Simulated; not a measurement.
# Ni2N2, PBE: a self-consistent calculation at fixed positions

Program: an electronic-structure code (development build), plane waves with its own PAW datasets. The cell is a known structure type with other elements put in, at an estimated volume. It was generated, and needn't be a real material.

## Input

Lengths are in Å, energies in eV and positions fractional. Keys for the starting density, mixing and convergence are left out.

```yaml
crystal:
  lattice:
    - [1.437631, 2.49005, 0.0]
    - [-1.437631, 2.49005, 0.0]
    - [0.0, 0.0, 4.670946]
  atoms:
    - { symbol: Ni, position: [0.33333, 0.33334, 0.0], spin: 1.86, spin_axis: [-0.64942, -0.72566, 0.22733] }
    - { symbol: Ni, position: [0.66666, 0.66667, 0.5], spin: 1.86, spin_axis: [0.04844, -0.78575, 0.61664] }
    - { symbol: "N", position: [0.33333, 0.33334, 0.385] }
    - { symbol: "N", position: [0.66666, 0.66667, 0.885] }
kpoints:
  mp_grid: { grid: [7, 7, 4], shift: [0.0, 0.0, 0.0] }
magnetization:
  noncollinear: true
  spin_orbit: false
scf:
  occupations: { method: fermi_dirac }
hamiltonian:
  pseudopotentials: { kind: paw }
  xc: pbe
basis:
  ecutwfc: 420
```

## Result

The moments were held by a constraint that the input above leaves out: spin_locking {"lock_directions": true}.

- Free energy: -12444.3920 eV per cell, -3111.0980 eV per atom (its zero depends on the PAW datasets)
- Energy extrapolated to zero smearing: -12444.3513 eV per cell
- Valence electrons: 46
- k-points at the start of the run: 24
- Spin: spinor wavefunctions, with every site's spin moment under 0.01 μB

Electrons near each atom are the smooth valence density's integral over a sphere (radii in Å: Ni 1.38, N 1.02). The spheres may overlap, only waves up to 11 Å⁻¹ are summed, and the values aren't ionic charges.

| Atom | Electrons |
|---|---|
| Ni 1 | 19.53 |
| Ni 2 | 19.53 |
| N 3 | 5.33 |
| N 4 | 5.33 |

Long-wave Fourier components of the smooth valence density, as its integral over the cell times exp(-iG·r), in electrons:

| h k l | d, Å | Re | Im |
|---|---|---|---|
| 0 1 0 | 2.490 | -15.0 | 0.00 |
| 1 0 0 | 2.490 | -15.0 | 0.00 |
| 1 1 0 | 2.490 | -15.0 | 0.00 |
| 0 0 2 | 2.336 | 24.1 | 5.24 |
| 0 1 1 | 2.197 | -2.77 | -16.3 |
| 0 1 -1 | 2.197 | 2.77 | -16.3 |
| 1 0 1 | 2.197 | -2.77 | -16.3 |
| 1 0 -1 | 2.197 | 2.77 | -16.3 |
| 1 1 1 | 2.197 | 2.77 | 16.3 |
| 1 1 -1 | 2.197 | -2.77 | 16.3 |
| 0 1 2 | 1.704 | -9.20 | -1.47 |
| 0 1 -2 | 1.704 | -9.20 | 1.47 |
| 1 0 2 | 1.704 | -9.20 | -1.47 |
| 1 0 -2 | 1.704 | -9.20 | 1.47 |
